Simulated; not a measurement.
# Y2Sn2Al2, a composed functional: a self-consistent calculation at fixed positions

Program: an electronic-structure code (development build), plane waves with its own PAW datasets. The cell is a known structure type with other elements put in, then strained and with its atoms displaced. It was generated, and needn't be a real material.

## Input

Lengths are in Å, energies in eV and positions fractional. Keys for the starting density, mixing and convergence are left out.

```yaml
crystal:
  lattice:
    - [4.211608, 0.024732, 0.023169]
    - [2.073924, -5.503174, -0.026862]
    - [-0.033109, -0.042623, -6.019145]
  atoms:
    - { symbol: "Y", position: [0.274192, 0.388972, 0.686921] }
    - { symbol: "Y", position: [0.667389, 0.691506, 0.257988] }
    - { symbol: Sn, position: [0.59112, 0.826103, 0.706818] }
    - { symbol: Sn, position: [0.412899, 0.200187, 0.315499] }
    - { symbol: Al, position: [0.978939, 0.02047, 0.031602] }
    - { symbol: Al, position: [0.000923, 0.029499, 0.472178] }
kpoints:
  mp_grid: { grid: [3, 2, 2], shift: [0, 0, 0] }
magnetization:
  spin_polarized: false
scf:
  occupations: { method: fermi_dirac }
hamiltonian:
  pseudopotentials: { kind: paw }
  xc:
    exchange: pbe
    correlation: pbe
    exx: { coeff: 0.243, omega: 0.311 }
basis:
  ecutwfc: 420
```

## Result

The hybrid ran on the mesh above. Its free energy and density were then corrected to a 5×3×3 mesh, by adding the change that a PBE run showed between the two meshes.

- Free energy: -20833.9793 eV per cell, -3472.3299 eV per atom (its zero depends on the PAW datasets)
- Valence electrons: 56
- k-points at the start of the run: 8
- Spin: not polarised

Electrons near each atom are the smooth valence density's integral over a sphere (radii in Å: Y 1.40, Sn 1.40, Al 1.40). The spheres may overlap, only waves up to 11 Å⁻¹ are summed, and the values aren't ionic charges.

| Atom | Electrons |
|---|---|
| Y 1 | 9.01 |
| Y 2 | 8.95 |
| Sn 3 | 12.51 |
| Sn 4 | 12.81 |
| Al 5 | 1.96 |
| Al 6 | 2.42 |

Long-wave Fourier components of the smooth valence density, as its integral over the cell times exp(-iG·r), in electrons:

| h k l | d, Å | Re | Im |
|---|---|---|---|
| 0 0 1 | 6.018 | -11.9 | -0.85 |
| 0 1 0 | 5.515 | 3.14 | 1.16 |
| 0 1 1 | 4.095 | -7.22 | 1.67 |
| 0 1 -1 | 4.038 | 6.62 | 4.22 |
| 1 0 0 | 3.949 | -19.1 | -0.49 |
| 1 1 0 | 3.919 | -21.8 | 1.89 |
| 1 0 -1 | 3.325 | 4.13 | 1.12 |
| 1 1 -1 | 3.292 | 5.52 | -2.02 |
| 1 0 1 | 3.279 | 6.83 | 4.16 |
| 1 1 1 | 3.276 | 6.68 | -3.32 |
| 0 0 2 | 3.009 | -20.4 | -1.43 |
| 1 -1 0 | 2.785 | 11.4 | 4.16 |
| 0 2 0 | 2.757 | -12.7 | 3.09 |
| 1 2 0 | 2.754 | 12.6 | -3.69 |

This state isn't known to be the ground state.
